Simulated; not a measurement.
# B2Re6, RPBE with spin-orbit coupling: a self-consistent calculation at fixed positions

Program: an electronic-structure code (development build), plane waves with its own PAW datasets. The cell matches entry 1511311 of the Crystallography Open Database, at 0.998 times its volume per atom.

## Input

Lengths are in Å, energies in eV and positions fractional. Keys for the starting density, mixing and convergence are left out.

```yaml
crystal:
  lattice:
    - [1.4438662, 4.65284634, 0.0]
    - [1.4438662, -4.65284634, 0.0]
    - [0.0, 0.0, -7.2523051]
  atoms:
    - { symbol: B, position: [0.744, 0.256, 0.75] }
    - { symbol: B, position: [0.256, 0.744, 0.25] }
    - { symbol: Re, position: [0.4262, 0.5738, 0.75], spin: 2, spin_axis: [0.0, 0.0, -1.0] }
    - { symbol: Re, position: [0.5738, 0.4262, 0.25], spin: 2, spin_axis: [0.0, 0.0, -1.0] }
    - { symbol: Re, position: [0.1345, 0.8655, 0.938], spin: 2, spin_axis: [0.0, 0.0, -1.0] }
    - { symbol: Re, position: [0.8655, 0.1345, 0.438], spin: 2, spin_axis: [0.0, 0.0, -1.0] }
    - { symbol: Re, position: [0.8655, 0.1345, 0.062], spin: 2, spin_axis: [0.0, 0.0, -1.0] }
    - { symbol: Re, position: [0.1345, 0.8655, 0.562], spin: 2, spin_axis: [0.0, 0.0, -1.0] }
kpoints:
  mp_grid: { grid: [6, 6, 3], shift: [0.0, 0.0, 0.5] }
magnetization:
  noncollinear: true
  spin_orbit: true
scf:
  occupations: { method: fermi_dirac }
hamiltonian:
  pseudopotentials: { kind: paw_fr }
  xc: rpbe
basis:
  ecutwfc: 420
```

## Result

- Free energy: -65762.6372 eV per cell, -8220.3296 eV per atom (its zero depends on the PAW datasets)
- Energy extrapolated to zero smearing: -65762.5693 eV per cell
- Valence electrons: 96
- k-points at the start of the run: 26
- Spin: spinor wavefunctions, with every site's spin moment under 0.01 μB

Electrons near each atom are the smooth valence density's integral over a sphere (radii in Å: B 1.15, Re 1.40). The spheres may overlap, only waves up to 11 Å⁻¹ are summed, and the values aren't ionic charges.

| Atom | Electrons |
|---|---|
| B 1 | 3.39 |
| B 2 | 3.39 |
| Re 3 | 14.03 |
| Re 4 | 14.03 |
| Re 5 | 14.09 |
| Re 6 | 14.09 |
| Re 7 | 14.09 |
| Re 8 | 14.09 |

Long-wave Fourier components of the smooth valence density, as its integral over the cell times exp(-iG·r), in electrons:

| h k l | d, Å | Re | Im |
|---|---|---|---|
| 1 -1 0 | 4.653 | 4.07 | 0.00 |
| 1 -1 1 | 3.916 | -0.63 | 0.00 |
| 1 -1 -1 | 3.916 | 0.63 | 0.00 |
| 0 0 2 | 3.626 | 4.80 | 0.00 |
| 1 -1 2 | 2.860 | -9.32 | 0.00 |
| 1 -1 -2 | 2.860 | -9.32 | 0.00 |
| 0 1 0 | 2.758 | 6.35 | 0.00 |
| 1 0 0 | 2.758 | 6.35 | 0.00 |
| 0 1 1 | 2.578 | -11.8 | 0.00 |
| 0 1 -1 | 2.578 | 11.8 | 0.00 |
| 1 0 1 | 2.578 | 11.8 | 0.00 |
| 1 0 -1 | 2.578 | -11.8 | 0.00 |
| 2 -2 0 | 2.326 | -24.5 | 0.00 |
| 2 -2 1 | 2.215 | -12.6 | 0.00 |

This state isn't known to be the ground state.
